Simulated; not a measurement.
# Ca2Mn2Si2F2, LDA with spin-orbit coupling: a self-consistent calculation at fixed positions

Program: an electronic-structure code (development build), plane waves with its own PAW datasets. The cell is a known structure type with other elements put in, then strained and with its atoms displaced. It was generated, and needn't be a real material.

## Input

Lengths are in Å, energies in eV and positions fractional. Keys for the starting density, mixing and convergence are left out.

```yaml
crystal:
  lattice:
    - [3.891597, 0.052869, -0.013134]
    - [0.052869, 3.897191, 0.041546]
    - [-0.029869, 0.094479, 8.939021]
  atoms:
    - { symbol: Ca, position: [0.303795, 0.320848, 0.326667] }
    - { symbol: Ca, position: [0.70184, 0.72857, 0.675623] }
    - { symbol: Mn, position: [0.263338, 0.803515, 0.974451], spin: 4.5, spin_axis: [-0.00334, 0.01057, 0.99994] }
    - { symbol: Mn, position: [0.730284, 0.270028, 0.995692], spin: 4.5, spin_axis: [-0.00334, 0.01057, 0.99994] }
    - { symbol: Si, position: [0.767546, 0.719273, 0.147208] }
    - { symbol: Si, position: [0.183726, 0.257958, 0.887396] }
    - { symbol: F, position: [0.226067, 0.705556, 0.505429] }
    - { symbol: F, position: [0.75364, 0.203194, 0.514239] }
kpoints:
  mp_grid: { grid: [5, 5, 2], shift: [0.0, 0.0, 0.5] }
magnetization:
  noncollinear: true
  spin_orbit: true
scf:
  occupations: { method: methfessel_paxton, width: 0.2314 }
hamiltonian:
  pseudopotentials: { kind: paw_fr }
  xc: lda
basis:
  ecutwfc: 420
```

## Result

- Free energy: -14037.8723 eV per cell, -1754.7340 eV per atom (its zero depends on the PAW datasets)
- Energy extrapolated to zero smearing: -14037.8734 eV per cell
- Valence electrons: 72
- k-points at the start of the run: 50
- Spin: spinor wavefunctions
- Total spin moment of the cell: about (0.4, -0.1, 3.5) μB

Electrons near each atom are the smooth valence density's integral over a sphere (radii in Å: Ca 1.40, Mn 1.40, Si 1.40, F 0.96). The spheres may overlap, only waves up to 11 Å⁻¹ are summed, and the values aren't ionic charges. The spin moments are the program's own, under a smooth weight round each atom that overlaps its neighbours', so an atom can show some of a neighbour's spin and they needn't add up to the total.

| Atom | Electrons | Spin moment (x, y, z), μB |
|---|---|---|
| Ca 1 | 8.44 | 0.00, 0.00, 0.00 |
| Ca 2 | 8.40 | 0.00, 0.00, -0.01 |
| Mn 3 | 15.09 | 0.18, -0.02, 1.54 |
| Mn 4 | 15.10 | 0.19, -0.05, 1.70 |
| Si 5 | 3.51 | 0.00, 0.00, 0.01 |
| Si 6 | 4.59 | 0.01, 0.00, 0.12 |
| F 7 | 6.67 | 0.00, 0.00, 0.00 |
| F 8 | 6.66 | 0.00, 0.00, 0.00 |

Long-wave Fourier components of the smooth valence density, as its integral over the cell times exp(-iG·r), in electrons:

| h k l | d, Å | Re | Im |
|---|---|---|---|
| 0 0 1 | 8.937 | 11.3 | 3.06 |
| 0 0 2 | 4.469 | 28.4 | 3.33 |
| 0 1 0 | 3.895 | -1.75 | 0.04 |
| 1 0 0 | 3.890 | -4.67 | 0.26 |
| 0 1 1 | 3.599 | -5.92 | 1.38 |
| 1 0 -1 | 3.576 | 6.36 | -0.44 |
| 1 0 1 | 3.558 | -8.22 | 0.21 |
| 0 1 -1 | 3.543 | 13.2 | -3.81 |
| 0 0 3 | 2.979 | 18.1 | 8.11 |
| 0 1 2 | 2.968 | 11.4 | -2.19 |
| 1 0 -2 | 2.945 | -12.8 | 0.06 |
| 1 0 2 | 2.924 | 14.6 | -0.45 |
| 0 1 -2 | 2.906 | -3.39 | -1.46 |
| 1 1 0 | 2.791 | 18.7 | 0.53 |

This state isn't known to be the ground state.
